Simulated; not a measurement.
# O6Ba2MoCo, r2SCAN: a self-consistent calculation at fixed positions

Program: an electronic-structure code (development build), plane waves with its own PAW datasets. The cell matches entry 4031513 of the Crystallography Open Database, at 0.979 times its volume per atom.

## Input

Lengths are in Å, energies in eV and positions fractional. Keys for the starting density, mixing and convergence are left out.

```yaml
crystal:
  lattice:
    - [0.0, 4.01452977, 4.01452977]
    - [4.01452977, 0.0, 4.01452977]
    - [4.01452977, 4.01452977, 0.0]
  atoms:
    - { symbol: O, position: [0.7386, 0.2614, 0.2614] }
    - { symbol: O, position: [0.2614, 0.7386, 0.2614] }
    - { symbol: O, position: [0.2614, 0.7386, 0.7386] }
    - { symbol: O, position: [0.7386, 0.2614, 0.7386] }
    - { symbol: O, position: [0.2614, 0.2614, 0.7386] }
    - { symbol: O, position: [0.7386, 0.7386, 0.2614] }
    - { symbol: Ba, position: [0.25, 0.25, 0.25] }
    - { symbol: Ba, position: [0.75, 0.75, 0.75] }
    - { symbol: Mo, position: [0.5, 0.5, 0.5] }
    - { symbol: Co, position: [0.0, 0.0, 0.0] }
kpoints:
  mp_grid: { grid: [4, 4, 4], shift: [0.0, 0.0, 0.0] }
magnetization:
  spin_polarized: false
scf:
  occupations: { method: fermi_dirac, width: 0.024 }
  lower_state_search: "off"
hamiltonian:
  pseudopotentials: { kind: paw }
  xc: r2scan
basis:
  ecutwfc: 500
```

## Result

- Free energy: -25447.6944 eV per cell, -2544.7694 eV per atom (its zero depends on the PAW datasets)
- Energy extrapolated to zero smearing: -25447.6871 eV per cell
- Valence electrons: 87
- k-points at the start of the run: 8
- Spin: not polarised

Electrons near each atom are the smooth valence density's integral over a sphere (radii in Å: O 0.95, Ba 1.40, Mo 1.40, Co 1.39). The spheres may overlap, only waves up to 11 Å⁻¹ are summed, and the values aren't ionic charges.

| Atom | Electrons |
|---|---|
| O 1 | 5.75 |
| O 2 | 5.75 |
| O 3 | 5.75 |
| O 4 | 5.75 |
| O 5 | 5.75 |
| O 6 | 5.75 |
| Ba 7 | 7.39 |
| Ba 8 | 7.39 |
| Mo 9 | 13.77 |
| Co 10 | 16.55 |

Long-wave Fourier components of the smooth valence density, as its integral over the cell times exp(-iG·r), in electrons:

| h k l | d, Å | Re | Im |
|---|---|---|---|
| 0 0 1 | 4.636 | 1.99 | 0.00 |
| 0 1 0 | 4.636 | 1.99 | 0.00 |
| 1 0 0 | 4.636 | 1.99 | 0.00 |
| 1 1 1 | 4.636 | 1.99 | 0.00 |
| 0 1 1 | 4.014 | 23.5 | 0.00 |
| 1 0 1 | 4.014 | 23.5 | 0.00 |
| 1 1 0 | 4.014 | 23.5 | 0.00 |
| 0 1 -1 | 2.839 | 16.8 | 0.00 |
| 1 0 -1 | 2.839 | 16.8 | 0.00 |
| 1 1 2 | 2.839 | 16.8 | 0.00 |
| 1 2 1 | 2.839 | 16.8 | 0.00 |
| 1 -1 0 | 2.839 | 16.8 | 0.00 |
| 2 1 1 | 2.839 | 16.8 | 0.00 |
| 0 1 2 | 2.421 | 5.82 | 0.00 |

This state isn't known to be the ground state.
